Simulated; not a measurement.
# C4O4, PBEsol: a self-consistent calculation at fixed positions

Program: an electronic-structure code (development build), plane waves with its own PAW datasets. The cell is strained, with displaced atoms. It was generated, and needn't be a real material.

## Input

Lengths are in Å, energies in eV and positions fractional. Keys for the starting density, mixing and convergence are left out.

```yaml
crystal:
  lattice:
    - [5.73157795, 0.00328597, 0.00117472]
    - [0.00328597, 5.77791318, -0.02662447]
    - [0.00117472, -0.02662447, 5.79861365]
  atoms:
    - { symbol: C, position: [0.96498923, 0.9613599, 0.9626297] }
    - { symbol: C, position: [0.54262906, 0.0342575, 0.42029371] }
    - { symbol: C, position: [0.46332135, 0.54113496, 0.03695972] }
    - { symbol: C, position: [0.05857205, 0.44989677, 0.50570576] }
    - { symbol: O, position: [0.04381135, 0.07972975, 0.08023635] }
    - { symbol: O, position: [0.41008324, 0.93500077, 0.5522233] }
    - { symbol: O, position: [0.56127331, 0.44261966, 0.94231572] }
    - { symbol: O, position: [0.95830392, 0.56609623, 0.43872552] }
kpoints:
  mp_grid: { grid: [3, 3, 3], shift: [0.5, 0.0, 0.0] }
magnetization:
  spin_polarized: false
scf:
  occupations: { method: gaussian, width: 0.221 }
  lower_state_search: "off"
hamiltonian:
  pseudopotentials: { kind: paw }
  xc: pbesol
total_charge: 1
basis:
  ecutwfc: 420
```

## Result

- Free energy: -3211.7019 eV per cell, -401.4627 eV per atom (its zero depends on the PAW datasets)
- Energy extrapolated to zero smearing: -3211.6021 eV per cell
- Valence electrons: 39
- k-points at the start of the run: 14
- Spin: not polarised

Electrons near each atom are the smooth valence density's integral over a sphere (radii in Å: C 1.06, O 0.95). The spheres may overlap, only waves up to 11 Å⁻¹ are summed, and the values aren't ionic charges.

| Atom | Electrons |
|---|---|
| C 1 | 5.04 |
| C 2 | 4.15 |
| C 3 | 5.65 |
| C 4 | 5.64 |
| O 5 | 6.09 |
| O 6 | 5.76 |
| O 7 | 6.32 |
| O 8 | 6.32 |

Long-wave Fourier components of the smooth valence density, as its integral over the cell times exp(-iG·r), in electrons:

| h k l | d, Å | Re | Im |
|---|---|---|---|
| 0 0 1 | 5.798 | -0.14 | -2.41 |
| 0 1 0 | 5.778 | -0.18 | -0.24 |
| 1 0 0 | 5.732 | 0.77 | -1.32 |
| 0 1 -1 | 4.112 | 0.31 | -4.01 |
| 1 0 1 | 4.077 | -0.80 | -2.21 |
| 1 0 -1 | 4.075 | -1.03 | 6.71 |
| 0 1 1 | 4.074 | -1.01 | -5.39 |
| 1 1 0 | 4.071 | 0.87 | -4.34 |
| 1 -1 0 | 4.067 | 0.08 | -2.97 |
| 1 1 -1 | 3.342 | 22.1 | -1.73 |
| 1 -1 1 | 3.340 | 23.9 | 0.87 |
| 1 1 1 | 3.322 | 22.5 | 1.59 |
| 1 -1 -1 | 3.319 | 21.6 | 0.60 |
| 0 0 2 | 2.899 | 18.5 | 1.16 |

This state isn't known to be the ground state.
